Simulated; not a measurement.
# RbH4Si, a composed functional: a self-consistent calculation at fixed positions

Program: an electronic-structure code (development build), plane waves with its own PAW datasets. The cell is a crystal's, with a point defect. It was generated, and needn't be a real material.

## Input

Lengths are in Å, energies in eV and positions fractional. Keys for the starting density, mixing and convergence are left out.

```yaml
crystal:
  lattice:
    - [2.726389, 2.58267, 0.054804]
    - [2.809833, -2.669912, 0.119536]
    - [-0.126984, 0.049294, -4.095363]
  atoms:
    - { symbol: Rb, position: [0.0063, 0.978027, 0.983213] }
    - { symbol: H, position: [0.490497, 0.512404, 0.491451] }
    - { symbol: H, position: [0.499806, 0.272406, 0.695746] }
    - { symbol: H, position: [0.497595, 0.738376, 0.671374] }
    - { symbol: H, position: [0.270059, 0.519207, 0.31414] }
    - { symbol: Si, position: [0.742278, 0.510751, 0.312213] }
kpoints:
  mp_grid: { grid: [3, 3, 3], shift: [0, 0, 0] }
magnetization:
  spin_polarized: false
scf:
  occupations: { method: gaussian, width: 0.179 }
hamiltonian:
  pseudopotentials: { kind: paw }
  xc: { exchange: pbesol, correlation: pbesol, exx: { coeff: 0.234 } }
basis:
  ecutwfc: 420
```

## Result

The hybrid ran on the mesh above. Its free energy and density were then corrected to a 5×5×5 mesh, by adding the change that a PBEsol run showed between the two meshes.

- Free energy: -3913.0654 eV per cell, -652.1776 eV per atom (its zero depends on the PAW datasets)
- Valence electrons: 17
- k-points at the start of the run: 14
- Spin: not polarised

Electrons near each atom are the smooth valence density's integral over a sphere (radii in Å: Rb 1.40, H 0.66, Si 1.40). The spheres may overlap, only waves up to 11 Å⁻¹ are summed, and the values aren't ionic charges.

| Atom | Electrons |
|---|---|
| Rb 1 | 7.72 |
| H 2 | 0.94 |
| H 3 | 0.57 |
| H 4 | 0.63 |
| H 5 | 0.68 |
| Si 6 | 3.88 |

Long-wave Fourier components of the smooth valence density, as its integral over the cell times exp(-iG·r), in electrons:

| h k l | d, Å | Re | Im |
|---|---|---|---|
| 0 0 1 | 4.088 | 3.17 | -0.53 |
| 0 1 0 | 3.865 | 1.81 | 0.99 |
| 1 0 0 | 3.749 | 2.69 | 0.76 |
| 0 1 -1 | 2.897 | 5.01 | -1.49 |
| 1 0 -1 | 2.799 | 4.74 | 0.41 |
| 1 1 0 | 2.763 | 4.58 | 0.12 |
| 1 0 1 | 2.729 | 4.88 | -0.81 |
| 0 1 1 | 2.728 | 4.82 | 1.99 |
| 1 -1 0 | 2.625 | 4.17 | -0.63 |
| 1 1 -1 | 2.358 | 2.09 | 0.03 |
| 1 -1 1 | 2.232 | 2.21 | -0.41 |
| 1 1 1 | 2.226 | 2.06 | 0.43 |
| 1 -1 -1 | 2.186 | 1.52 | -0.95 |
| 0 0 2 | 2.044 | 1.53 | 0.24 |

This state isn't known to be the ground state.
